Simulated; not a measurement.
# ErBAl2Ir2, r2SCAN: a self-consistent calculation at fixed positions

Program: an electronic-structure code (development build), plane waves with its own PAW datasets. The cell is a crystal's, with a point defect. It was generated, and needn't be a real material.

## Input

Lengths are in Å, energies in eV and positions fractional. Keys for the starting density, mixing and convergence are left out.

```yaml
crystal:
  lattice:
    - [4.27752, 0.101735, 0.053245]
    - [0.101735, 4.144515, -0.016222]
    - [0.071591, -0.021811, 5.619309]
  atoms:
    - { symbol: Er, position: [0.986958, 0.043815, 0.504212] }
    - { symbol: B, position: [0.05937, 0.005501, 0.031921] }
    - { symbol: Al, position: [0.491923, 0.504278, 0.296747] }
    - { symbol: Al, position: [0.560705, 0.503141, 0.764361] }
    - { symbol: Ir, position: [0.991694, 0.557006, 0.04543] }
    - { symbol: Ir, position: [0.474827, 0.965498, 0.008725] }
kpoints:
  mp_grid: { grid: [4, 4, 3], shift: [0.5, 0.0, 0.5] }
magnetization:
  spin_polarized: false
scf:
  occupations: { method: methfessel_paxton, width: 0.0502 }
  lower_state_search: standard
hamiltonian:
  pseudopotentials: { kind: paw }
  xc: r2scan
basis:
  ecutwfc: 500
```

## Result

- Free energy: -37233.5464 eV per cell, -6205.5911 eV per atom (its zero depends on the PAW datasets)
- Energy extrapolated to zero smearing: -37233.5453 eV per cell
- Valence electrons: 65
- k-points at the start of the run: 24
- Spin: not polarised

Electrons near each atom are the smooth valence density's integral over a sphere (radii in Å: Er 1.40, B 1.15, Al 1.40, Ir 1.40). The spheres may overlap, only waves up to 11 Å⁻¹ are summed, and the values aren't ionic charges.

| Atom | Electrons |
|---|---|
| Er 1 | 19.95 |
| B 2 | 3.78 |
| Al 3 | 2.38 |
| Al 4 | 2.48 |
| Ir 5 | 16.42 |
| Ir 6 | 16.53 |

Long-wave Fourier components of the smooth valence density, as its integral over the cell times exp(-iG·r), in electrons:

| h k l | d, Å | Re | Im |
|---|---|---|---|
| 0 0 1 | 5.618 | 11.2 | -4.78 |
| 1 0 0 | 4.273 | 16.8 | -0.23 |
| 0 1 0 | 4.141 | 16.5 | 2.55 |
| 1 0 1 | 3.443 | -14.8 | -5.60 |
| 1 0 -1 | 3.360 | -13.7 | -0.60 |
| 0 1 -1 | 3.347 | -13.7 | 7.95 |
| 0 1 1 | 3.319 | -11.0 | 12.6 |
| 1 1 0 | 3.048 | -2.44 | -4.35 |
| 1 -1 0 | 2.904 | -3.22 | 0.95 |
| 0 0 2 | 2.809 | 31.3 | -6.92 |
| 1 1 1 | 2.693 | -28.0 | 4.31 |
| 1 1 -1 | 2.666 | -29.0 | -1.56 |
| 1 -1 1 | 2.605 | -28.4 | -5.06 |
| 1 -1 -1 | 2.555 | -25.8 | -10.4 |

This state isn't known to be the ground state.
